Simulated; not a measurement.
# O4Au2Rb5Bi, a composed functional: a self-consistent calculation at fixed positions

Program: an electronic-structure code (development build), plane waves with its own PAW datasets. The cell is a crystal's, with a point defect. It was generated, and needn't be a real material.

## Input

Lengths are in Å, energies in eV and positions fractional. Keys for the starting density, mixing and convergence are left out.

```yaml
crystal:
  lattice:
    - [10.73402, 0.079624, -0.006176]
    - [0.044837, 6.001049, -0.048199]
    - [-0.002542, -0.035233, 4.388312]
  atoms:
    - { symbol: O, position: [0.656569, 0.272473, 0.510912] }
    - { symbol: O, position: [0.342186, 0.725597, 0.495327] }
    - { symbol: O, position: [0.155754, 0.231803, 0.999232] }
    - { symbol: O, position: [0.843181, 0.779607, 0.997709] }
    - { symbol: Au, position: [0.500733, 0.510177, 0.504375] }
    - { symbol: Au, position: [0.004384, 0.999629, 0.98847] }
    - { symbol: Rb, position: [0.497259, 0.007921, 0.995913] }
    - { symbol: Rb, position: [0.997637, 0.506702, 0.508041] }
    - { symbol: Rb, position: [0.730745, 0.417341, 0.006925] }
    - { symbol: Rb, position: [0.271749, 0.577727, 0.995677] }
    - { symbol: Rb, position: [0.226476, 0.083039, 0.500448] }
    - { symbol: Bi, position: [0.767098, 0.931377, 0.502671] }
kpoints:
  mp_grid: { grid: [2, 3, 4], shift: [0.0, 0.5, 0.0] }
magnetization:
  spin_polarized: false
scf:
  occupations: { method: fermi_dirac }
  lower_state_search: "off"
hamiltonian:
  pseudopotentials: { kind: paw }
  xc:
    exchange: { pbe: { weight: 1.0, kappa: 1.13, mu: 0.271 } }
    correlation: pbe
basis:
  ecutwfc: 420
```

## Result

- Free energy: -57779.0838 eV per cell, -4814.9236 eV per atom (its zero depends on the PAW datasets)
- Energy extrapolated to zero smearing: -57779.0645 eV per cell
- Valence electrons: 122
- k-points at the start of the run: 14
- Spin: not polarised

Electrons near each atom are the smooth valence density's integral over a sphere (radii in Å: O 0.95, Au 1.40, Rb 1.40, Bi 1.40). The spheres may overlap, only waves up to 11 Å⁻¹ are summed, and the values aren't ionic charges.

| Atom | Electrons |
|---|---|
| O 1 | 5.59 |
| O 2 | 5.60 |
| O 3 | 5.59 |
| O 4 | 5.54 |
| Au 5 | 17.82 |
| Au 6 | 17.80 |
| Rb 7 | 7.47 |
| Rb 8 | 7.47 |
| Rb 9 | 7.61 |
| Rb 10 | 7.62 |
| Rb 11 | 7.63 |
| Bi 12 | 12.72 |

Long-wave Fourier components of the smooth valence density, as its integral over the cell times exp(-iG·r), in electrons:

| h k l | d, Å | Re | Im |
|---|---|---|---|
| 1 0 0 | 10.733 | 0.63 | 5.28 |
| 0 1 0 | 6.000 | 5.04 | 2.38 |
| 2 0 0 | 5.367 | 5.69 | 0.00 |
| 1 1 0 | 5.271 | 22.6 | 3.98 |
| 1 -1 0 | 5.204 | 25.9 | 5.16 |
| 0 0 1 | 4.388 | -4.95 | 2.37 |
| 1 0 -1 | 4.063 | 26.1 | -6.01 |
| 1 0 1 | 4.060 | 25.7 | -4.48 |
| 2 1 0 | 4.030 | -26.2 | -0.41 |
| 2 -1 0 | 3.971 | 18.2 | 0.54 |
| 3 0 0 | 3.578 | -1.18 | -5.10 |
| 0 1 -1 | 3.569 | 17.5 | -3.60 |
| 0 1 1 | 3.515 | 17.7 | -2.19 |
| 2 0 -1 | 3.399 | 3.68 | -2.53 |

This state isn't known to be the ground state.
